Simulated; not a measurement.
# Na8Hg2P4, a composed functional: a self-consistent calculation at fixed positions

Program: an electronic-structure code (development build), plane waves with its own PAW datasets. The cell is a slab in vacuum. It was generated, and needn't be a real material.

## Input

Lengths are in Å, energies in eV and positions fractional. Keys for the starting density, mixing and convergence are left out.

```yaml
crystal:
  lattice:
    - [4.976862, 0.0, 0.0]
    - [-2.499643, -4.30635, 0.0]
    - [0.0, 0.0, 32.16886554]
  atoms:
    - { symbol: Na, position: [0.055532, 0.026433, 0.42937227] }
    - { symbol: Na, position: [0.312937, 0.62963, 0.69497326] }
    - { symbol: Na, position: [0.348894, 0.636571, 0.3761628] }
    - { symbol: Na, position: [0.72494, 0.347744, 0.63510447] }
    - { symbol: Hg, position: [0.050744, 0.97294, 0.26423064] }
    - { symbol: Hg, position: [0.392142, 0.57007, 0.52414112] }
    - { symbol: P, position: [0.041252, 0.033856, 0.34472223] }
    - { symbol: P, position: [0.320161, 0.639572, 0.60725675] }
    - { symbol: P, position: [0.386589, 0.615482, 0.45729765] }
    - { symbol: P, position: [0.699514, 0.275117, 0.72059232] }
    - { symbol: Na, position: [0.71035, 0.336851, 0.32452226] }
    - { symbol: Na, position: [0.06097, 0.925188, 0.58691479] }
    - { symbol: Na, position: [0.728625, 0.306314, 0.47964] }
    - { symbol: Na, position: [0.042409, 0.979685, 0.73576936] }
kpoints:
  mp_grid: { grid: [4, 4, 1], shift: [0.0, 0.0, 0.0] }
magnetization:
  spin_polarized: false
scf:
  occupations: { method: fermi_dirac }
  lower_state_search: "off"
hamiltonian:
  pseudopotentials: { kind: paw }
  xc:
    exchange: { pbe: { weight: 1.0, kappa: 0.704, mu: 0.2438 } }
    correlation: lyp
efield:
  axis: 3
  dipole_correction: true
basis:
  ecutwfc: 420
```

## Result

- Free energy: -42624.5406 eV per cell, -3044.6100 eV per atom (its zero depends on the PAW datasets)
- Energy extrapolated to zero smearing: -42624.3801 eV per cell
- Valence electrons: 132
- k-points at the start of the run: 10
- Spin: not polarised

Electrons near each atom are the smooth valence density's integral over a sphere (radii in Å: Na 1.40, Hg 1.40, P 1.39). The spheres may overlap, only waves up to 11 Å⁻¹ are summed, and the values aren't ionic charges.

| Atom | Electrons |
|---|---|
| Na 1 | 8.35 |
| Na 2 | 8.33 |
| Na 3 | 8.34 |
| Na 4 | 8.35 |
| Hg 5 | 18.48 |
| Hg 6 | 18.78 |
| P 7 | 4.35 |
| P 8 | 4.33 |
| P 9 | 4.80 |
| P 10 | 4.22 |
| Na 11 | 8.28 |
| Na 12 | 8.38 |
| Na 13 | 8.30 |
| Na 14 | 8.28 |

Long-wave Fourier components of the smooth valence density, as its integral over the cell times exp(-iG·r), in electrons:

| h k l | d, Å | Re | Im |
|---|---|---|---|
| 0 0 1 | 32.169 | -78.6 | -4.80 |
| 0 0 2 | 16.084 | -5.26 | -0.68 |
| 0 0 3 | 10.723 | 15.8 | 6.97 |
| 0 0 4 | 8.042 | 21.8 | -4.05 |
| 0 0 5 | 6.434 | -23.3 | -0.21 |
| 0 0 6 | 5.362 | -6.99 | -1.72 |
| 0 0 7 | 4.596 | 7.88 | 1.51 |
| 1 -1 0 | 4.314 | 17.2 | 1.45 |
| 0 1 0 | 4.306 | 0.02 | 4.71 |
| 1 0 0 | 4.304 | 10.8 | -15.8 |
| 1 -1 1 | 4.276 | -11.8 | -23.2 |
| 1 -1 -1 | 4.276 | 1.15 | 3.02 |
| 0 1 1 | 4.268 | 11.1 | -18.0 |
| 0 1 -1 | 4.268 | 17.3 | 10.7 |

This state isn't known to be the ground state.
